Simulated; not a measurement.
# O16Mo4Hg4, r2SCAN: a self-consistent calculation at fixed positions

Program: an electronic-structure code (development build), plane waves with its own PAW datasets. The cell is a slab in vacuum. It was generated, and needn't be a real material.

## Input

Lengths are in Å, energies in eV and positions fractional. Keys for the starting density, mixing and convergence are left out.

```yaml
crystal:
  lattice:
    - [6.214172, 0.0, 0.0]
    - [-3.108179, -5.500359, 0.0]
    - [0.0, 0.0, 25.90756851]
  atoms:
    - { symbol: O, position: [0.982115, 0.772119, 0.32949891] }
    - { symbol: O, position: [0.814237, 0.424837, 0.51748626] }
    - { symbol: O, position: [0.054448, 0.953171, 0.42911237] }
    - { symbol: O, position: [0.911721, 0.57463, 0.63362335] }
    - { symbol: O, position: [0.960406, 0.108608, 0.3373139] }
    - { symbol: O, position: [0.791201, 0.754162, 0.5326975] }
    - { symbol: O, position: [0.697131, 0.577246, 0.42166639] }
    - { symbol: O, position: [0.528992, 0.21854, 0.61423107] }
    - { symbol: O, position: [0.112384, 0.515122, 0.4340539] }
    - { symbol: O, position: [0.956897, 0.16193, 0.62944872] }
    - { symbol: O, position: [0.44652, 0.188019, 0.32808945] }
    - { symbol: O, position: [0.277408, 0.827793, 0.524698] }
    - { symbol: O, position: [0.641798, 0.006916, 0.4179811] }
    - { symbol: O, position: [0.477034, 0.635376, 0.61552822] }
    - { symbol: O, position: [0.493252, 0.701483, 0.33847308] }
    - { symbol: O, position: [0.297757, 0.348567, 0.53734221] }
    - { symbol: Mo, position: [0.046888, 0.696507, 0.47383879] }
    - { symbol: Mo, position: [0.857621, 0.29812, 0.67191055] }
    - { symbol: Mo, position: [0.753775, 0.864251, 0.38212937] }
    - { symbol: Mo, position: [0.577532, 0.490096, 0.57824617] }
    - { symbol: Hg, position: [0.96113, 0.444834, 0.33225285] }
    - { symbol: Hg, position: [0.793067, 0.069666, 0.52335513] }
    - { symbol: Hg, position: [0.386371, 0.250792, 0.42871368] }
    - { symbol: Hg, position: [0.213011, 0.892717, 0.62816842] }
kpoints:
  mp_grid: { grid: [4, 3, 1], shift: [0.5, 0.5, 0.0] }
magnetization:
  spin_polarized: false
scf:
  occupations: { method: fermi_dirac }
  lower_state_search: "off"
hamiltonian:
  pseudopotentials: { kind: paw }
  xc: r2scan
efield:
  axis: 3
  dipole_correction: true
basis:
  ecutwfc: 500
```

## Result

- Free energy: -84257.1247 eV per cell, -3510.7135 eV per atom (its zero depends on the PAW datasets)
- Energy extrapolated to zero smearing: -84256.9005 eV per cell
- Valence electrons: 232
- k-points at the start of the run: 6
- Spin: not polarised

Electrons near each atom are the smooth valence density's integral over a sphere (radii in Å: O 0.95, Mo 1.40, Hg 1.40). The spheres may overlap, only waves up to 11 Å⁻¹ are summed, and the values aren't ionic charges.

| Atom | Electrons |
|---|---|
| O 1 | 5.46 |
| O 2 | 5.68 |
| O 3 | 5.80 |
| O 4 | 5.76 |
| O 5 | 5.64 |
| O 6 | 5.75 |
| O 7 | 5.74 |
| O 8 | 5.77 |
| O 9 | 5.69 |
| O 10 | 5.71 |
| O 11 | 5.15 |
| O 12 | 5.63 |
| O 13 | 5.82 |
| O 14 | 5.82 |
| O 15 | 5.56 |
| O 16 | 5.59 |
| Mo 17 | 13.55 |
| Mo 18 | 13.25 |
| Mo 19 | 14.19 |
| Mo 20 | 14.07 |
| Hg 21 | 18.50 |
| Hg 22 | 18.53 |
| Hg 23 | 18.63 |
| Hg 24 | 18.65 |

Long-wave Fourier components of the smooth valence density, as its integral over the cell times exp(-iG·r), in electrons:

| h k l | d, Å | Re | Im |
|---|---|---|---|
| 0 0 1 | 25.908 | -178 | -12.2 |
| 0 0 2 | 12.954 | 58.8 | 9.91 |
| 0 0 3 | 8.636 | 34.5 | 3.74 |
| 0 0 4 | 6.477 | -49.6 | -11.0 |
| 0 1 0 | 5.500 | -2.27 | -5.18 |
| 1 -1 0 | 5.411 | -7.72 | -18.5 |
| 1 0 0 | 5.410 | 24.2 | 22.7 |
| 0 1 1 | 5.380 | 2.61 | 4.73 |
| 0 1 -1 | 5.380 | -4.99 | -2.70 |
| 1 -1 1 | 5.297 | 5.01 | 6.04 |
| 1 -1 -1 | 5.297 | -7.45 | 25.4 |
| 1 0 1 | 5.296 | -7.97 | -23.3 |
| 1 0 -1 | 5.296 | -16.8 | -9.75 |
| 0 0 5 | 5.181 | 9.24 | 1.04 |

This state isn't known to be the ground state.
